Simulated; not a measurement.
# Hf, ωPBEh: a self-consistent calculation at fixed positions

Program: an electronic-structure code (development build), plane waves with its own PAW datasets. The system is an isolated atom, molecule or cluster in a periodic box.

## Input

Lengths are in Å, energies in eV and positions fractional. Keys for the starting density, mixing and convergence are left out.

```yaml
crystal:
  lattice:
    - [9.480383, 0.0, 0.0]
    - [0.0, 9.182324, 0.0]
    - [0.0, 0.0, 9.100261]
  atoms:
    - { symbol: Hf, position: [0.5, 0.5, 0.5], spin: 2.0 }
kpoints:
  mp_grid: { grid: [1, 1, 1], shift: [0, 0, 0] }
magnetization:
  spin_polarized: true
scf:
  occupations: { method: fermi_dirac }
hamiltonian:
  pseudopotentials: { kind: paw }
  xc: wpbeh
basis:
  ecutwfc: 420
```

## Result

- Free energy: -15706.1496 eV per cell, -15706.1496 eV per atom (its zero depends on the PAW datasets)
- Energy extrapolated to zero smearing: -15706.1495 eV per cell
- Valence electrons: 26
- k-points at the start of the run: 1
- Spin: collinear
- Total spin moment of the cell: about 2.0 μB

Electrons near each atom are the smooth valence density's integral over a sphere (radii in Å: Hf 1.40). The spheres may overlap, only waves up to 11 Å⁻¹ are summed, and the values aren't ionic charges. The spin moments are the program's own, from other spheres that don't overlap.

| Atom | Electrons | Spin moment, μB |
|---|---|---|
| Hf 1 | 23.69 | 2.00 |

Long-wave Fourier components of the smooth valence density, as its integral over the cell times exp(-iG·r), in electrons:

| h k l | d, Å | Re | Im |
|---|---|---|---|
| 1 0 0 | 9.480 | -24.6 | 0.00 |
| 0 1 0 | 9.182 | -24.6 | 0.00 |
| 0 0 1 | 9.100 | -24.5 | 0.00 |
| 1 1 0 | 6.596 | 23.4 | 0.00 |
| 1 -1 0 | 6.596 | 23.4 | 0.00 |
| 1 0 1 | 6.565 | 23.3 | 0.00 |
| 1 0 -1 | 6.565 | 23.3 | 0.00 |
| 0 1 1 | 6.464 | 23.3 | 0.00 |
| 0 1 -1 | 6.464 | 23.3 | 0.00 |
| 1 1 1 | 5.340 | -22.2 | 0.00 |
| 1 1 -1 | 5.340 | -22.2 | 0.00 |
| 1 -1 1 | 5.340 | -22.2 | 0.00 |
| 1 -1 -1 | 5.340 | -22.2 | 0.00 |
| 2 0 0 | 4.740 | 21.6 | 0.00 |

This state isn't known to be the ground state.
